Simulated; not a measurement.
# CdH2, a composed functional: a self-consistent calculation at fixed positions

Program: an electronic-structure code (development build), plane waves with its own PAW datasets. The cell is a known structure type with other elements put in, at an estimated volume. It was generated, and needn't be a real material.

## Input

Lengths are in Å, energies in eV and positions fractional. Keys for the starting density, mixing and convergence are left out.

```yaml
crystal:
  lattice:
    - [0.0, 2.463309, 2.463309]
    - [2.463309, 0.0, 2.463309]
    - [2.463309, 2.463309, 0.0]
  atoms:
    - { symbol: Cd, position: [0.0, 0.0, 0.0] }
    - { symbol: H, position: [0.25, 0.25, 0.25] }
    - { symbol: H, position: [0.75, 0.75, 0.75] }
kpoints:
  mp_grid: { grid: [4, 4, 4], shift: [0, 0, 0] }
magnetization:
  spin_polarized: false
scf:
  occupations: { method: gaussian, width: 0.2915 }
hamiltonian:
  pseudopotentials: { kind: paw }
  xc:
    exchange: hjs_pbesol
    correlation: pbesol
    exx: { coeff: 0.225, omega: 0.214 }
basis:
  ecutwfc: 420
```

## Result

The hybrid ran on the mesh above. Its free energy and density were then corrected to a 6×6×6 mesh, by adding the change that a PBEsol run showed between the two meshes.

- Free energy: -8234.3539 eV per cell, -2744.7846 eV per atom (its zero depends on the PAW datasets)
- Valence electrons: 22
- k-points at the start of the run: 8
- Spin: not polarised

Electrons near each atom are the smooth valence density's integral over a sphere (radii in Å: Cd 1.40, H 0.66). The spheres may overlap, only waves up to 11 Å⁻¹ are summed, and the values aren't ionic charges.

| Atom | Electrons |
|---|---|
| Cd 1 | 18.72 |
| H 2 | 0.63 |
| H 3 | 0.63 |

Long-wave Fourier components of the smooth valence density, as its integral over the cell times exp(-iG·r), in electrons:

| h k l | d, Å | Re | Im |
|---|---|---|---|
| 0 0 1 | 2.844 | 13.0 | 0.00 |
| 0 1 0 | 2.844 | 13.0 | 0.00 |
| 1 0 0 | 2.844 | 13.0 | 0.00 |
| 1 1 1 | 2.844 | 13.0 | 0.00 |
| 0 1 1 | 2.463 | 10.3 | 0.00 |
| 1 0 1 | 2.463 | 10.3 | 0.00 |
| 1 1 0 | 2.463 | 10.3 | 0.00 |
| 0 1 -1 | 1.742 | 8.37 | 0.00 |
| 1 0 -1 | 1.742 | 8.37 | 0.00 |
| 1 1 2 | 1.742 | 8.37 | 0.00 |
| 1 2 1 | 1.742 | 8.37 | 0.00 |
| 1 -1 0 | 1.742 | 8.37 | 0.00 |
| 2 1 1 | 1.742 | 8.37 | 0.00 |
| 0 1 2 | 1.485 | 5.78 | 0.00 |

This state isn't known to be the ground state.
